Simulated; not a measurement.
# SbOHF, r2SCAN: a self-consistent calculation at fixed positions

Program: an electronic-structure code (development build), plane waves with its own PAW datasets. The system is an isolated atom, molecule or cluster in a periodic box.

## Input

Lengths are in Å, energies in eV and positions fractional. Keys for the starting density, mixing and convergence are left out.

```yaml
crystal:
  lattice:
    - [12.590835, 0.0, 0.0]
    - [0.0, 14.379611, 0.0]
    - [0.0, 0.0, 11.780535]
  atoms:
    - { symbol: Sb, position: [0.445999613, 0.544318583, 0.476676765] }
    - { symbol: O, position: [0.4822789, 0.406402261, 0.493575571] }
    - { symbol: H, position: [0.554000387, 0.390518732, 0.523323235] }
    - { symbol: F, position: [0.552003601, 0.609481268, 0.515777895] }
kpoints:
  mp_grid: { grid: [1, 1, 1], shift: [0.0, 0.0, 0.0] }
magnetization:
  spin_polarized: false
scf:
  occupations: { method: gaussian, width: 0.097 }
  lower_state_search: "off"
hamiltonian:
  pseudopotentials: { kind: paw }
  xc: r2scan
basis:
  ecutwfc: 500
```

## Result

- Free energy: -7890.4456 eV per cell, -1972.6114 eV per atom (its zero depends on the PAW datasets)
- Energy extrapolated to zero smearing: -7890.4183 eV per cell
- Valence electrons: 29
- k-points at the start of the run: 1
- Spin: not polarised

Electrons near each atom are the smooth valence density's integral over a sphere (radii in Å: Sb 1.40, O 0.95, H 0.66, F 0.96). The spheres may overlap, only waves up to 11 Å⁻¹ are summed, and the values aren't ionic charges.

| Atom | Electrons |
|---|---|
| Sb 1 | 13.78 |
| O 2 | 5.79 |
| H 3 | 0.98 |
| F 4 | 6.90 |

Long-wave Fourier components of the smooth valence density, as its integral over the cell times exp(-iG·r), in electrons:

| h k l | d, Å | Re | Im |
|---|---|---|---|
| 0 1 0 | 14.380 | -25.0 | 4.44 |
| 1 0 0 | 12.591 | -26.9 | -2.97 |
| 0 0 1 | 11.780 | -27.8 | -1.52 |
| 1 1 0 | 9.473 | 22.8 | -0.76 |
| 1 -1 0 | 9.473 | 23.6 | 7.02 |
| 0 1 1 | 9.113 | 24.0 | -2.71 |
| 0 1 -1 | 9.113 | 24.0 | -5.77 |
| 1 0 1 | 8.602 | 25.0 | 4.16 |
| 1 0 -1 | 8.602 | 26.8 | 1.35 |
| 1 1 1 | 7.382 | -21.0 | -0.92 |
| 1 1 -1 | 7.382 | -22.6 | 2.49 |
| 1 -1 1 | 7.382 | -21.9 | -7.76 |
| 1 -1 -1 | 7.382 | -23.5 | -5.52 |
| 0 2 0 | 7.190 | 14.9 | -7.45 |

This state isn't known to be the ground state.
